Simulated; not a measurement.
# LiCaLa, HSE06: a self-consistent calculation at fixed positions

Program: an electronic-structure code (development build), plane waves with its own PAW datasets. The cell is a known structure type with other elements put in, at an estimated volume. It was generated, and needn't be a real material.

## Input

Lengths are in Å, energies in eV and positions fractional. Keys for the starting density, mixing and convergence are left out.

```yaml
crystal:
  lattice:
    - [0.0, 5.42693, 0.0]
    - [5.42693, 0.0, 0.0]
    - [2.713465, 2.713465, -5.712204]
  atoms:
    - { symbol: Li, position: [0.0, 0.0, 0.0] }
    - { symbol: Ca, position: [0.25, 0.75, 0.5] }
    - { symbol: La, position: [0.5, 0.5, 0.0] }
kpoints:
  mp_grid: { grid: [2, 2, 2], shift: [0, 0, 0] }
magnetization:
  spin_polarized: false
scf:
  occupations: { method: fermi_dirac }
hamiltonian:
  pseudopotentials: { kind: paw }
  xc: hse06
basis:
  ecutwfc: 420
```

## Result

The hybrid ran on the mesh above. Its free energy and density were then corrected to a 4×4×3 mesh, by adding the change that a PBE run showed between the two meshes.

- Free energy: -8274.7676 eV per cell, -2758.2559 eV per atom (its zero depends on the PAW datasets)
- Valence electrons: 24
- k-points at the start of the run: 4
- Spin: not polarised

Electrons near each atom are the smooth valence density's integral over a sphere (radii in Å: Li 1.40, Ca 1.40, La 1.40). The spheres may overlap, only waves up to 11 Å⁻¹ are summed, and the values aren't ionic charges.

| Atom | Electrons |
|---|---|
| Li 1 | 2.34 |
| Ca 2 | 8.24 |
| La 3 | 8.03 |

Long-wave Fourier components of the smooth valence density, as its integral over the cell times exp(-iG·r), in electrons:

| h k l | d, Å | Re | Im |
|---|---|---|---|
| 0 0 1 | 5.712 | 2.29 | 0.00 |
| 0 1 0 | 4.902 | -4.61 | 7.44 |
| 0 1 1 | 4.902 | -4.61 | -7.44 |
| 1 0 0 | 4.902 | -4.61 | -7.44 |
| 1 0 1 | 4.902 | -4.61 | 7.44 |
| 1 1 1 | 3.837 | 0.78 | 0.00 |
| 1 -1 0 | 3.837 | 0.78 | 0.00 |
| 1 1 0 | 3.185 | 11.8 | 0.00 |
| 1 -1 1 | 3.185 | 11.8 | 0.00 |
| 1 -1 -1 | 3.185 | 11.8 | 0.00 |
| 1 1 2 | 3.185 | 11.8 | 0.00 |
| 0 1 2 | 3.117 | -2.42 | 5.49 |
| 0 1 -1 | 3.117 | -2.42 | -5.49 |
| 1 0 2 | 3.117 | -2.42 | -5.49 |

This state isn't known to be the ground state.
